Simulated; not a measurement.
# TmAgSi2, PBE: a self-consistent calculation at fixed positions

Program: an electronic-structure code (development build), plane waves with its own PAW datasets. The cell is a known structure type with other elements put in, then strained and with its atoms displaced. It was generated, and needn't be a real material.

## Input

Lengths are in Å, energies in eV and positions fractional. Keys for the starting density, mixing and convergence are left out.

```yaml
crystal:
  lattice:
    - [0.000727, 3.536797, 3.541872]
    - [3.549636, -0.000971, 3.54357]
    - [3.545604, 3.534463, 0.00306]
  atoms:
    - { symbol: Tm, position: [0.504913, 0.48641, 0.498421] }
    - { symbol: Ag, position: [0.991533, 0.023738, 0.953636] }
    - { symbol: Si, position: [0.220284, 0.268885, 0.229667] }
    - { symbol: Si, position: [0.745238, 0.756225, 0.745886] }
kpoints:
  mp_grid: { grid: [5, 5, 5], shift: [0.0, 0.0, 0.0] }
magnetization:
  spin_polarized: false
scf:
  occupations: { method: fermi_dirac }
  lower_state_search: "off"
hamiltonian:
  pseudopotentials: { kind: paw }
  xc: pbe
basis:
  ecutwfc: 420
```

## Result

- Free energy: -21773.3852 eV per cell, -5443.3463 eV per atom (its zero depends on the PAW datasets)
- Energy extrapolated to zero smearing: -21773.2212 eV per cell
- Valence electrons: 50
- k-points at the start of the run: 63
- Spin: not polarised

Electrons near each atom are the smooth valence density's integral over a sphere (radii in Å: Tm 1.40, Ag 1.40, Si 1.40). The spheres may overlap, only waves up to 11 Å⁻¹ are summed, and the values aren't ionic charges.

| Atom | Electrons |
|---|---|
| Tm 1 | 20.87 |
| Ag 2 | 17.93 |
| Si 3 | 2.95 |
| Si 4 | 2.96 |

Long-wave Fourier components of the smooth valence density, as its integral over the cell times exp(-iG·r), in electrons:

| h k l | d, Å | Re | Im |
|---|---|---|---|
| 0 1 0 | 4.092 | -3.44 | -3.81 |
| 1 1 1 | 4.090 | -3.79 | 1.72 |
| 1 0 0 | 4.089 | -2.89 | 1.42 |
| 0 0 1 | 4.086 | -3.62 | 4.17 |
| 0 1 1 | 3.547 | 27.9 | 3.65 |
| 1 1 0 | 3.541 | 28.0 | -0.50 |
| 1 0 1 | 3.536 | 27.3 | 3.77 |
| 1 2 1 | 2.508 | 25.7 | 2.63 |
| 1 -1 0 | 2.506 | 25.5 | 0.73 |
| 1 0 -1 | 2.505 | 25.5 | -3.11 |
| 1 1 2 | 2.503 | 24.5 | 6.29 |
| 2 1 1 | 2.503 | 25.4 | 3.34 |
| 0 1 -1 | 2.502 | 24.7 | -3.72 |
| 0 2 1 | 2.139 | -3.12 | -2.28 |

This state isn't known to be the ground state.
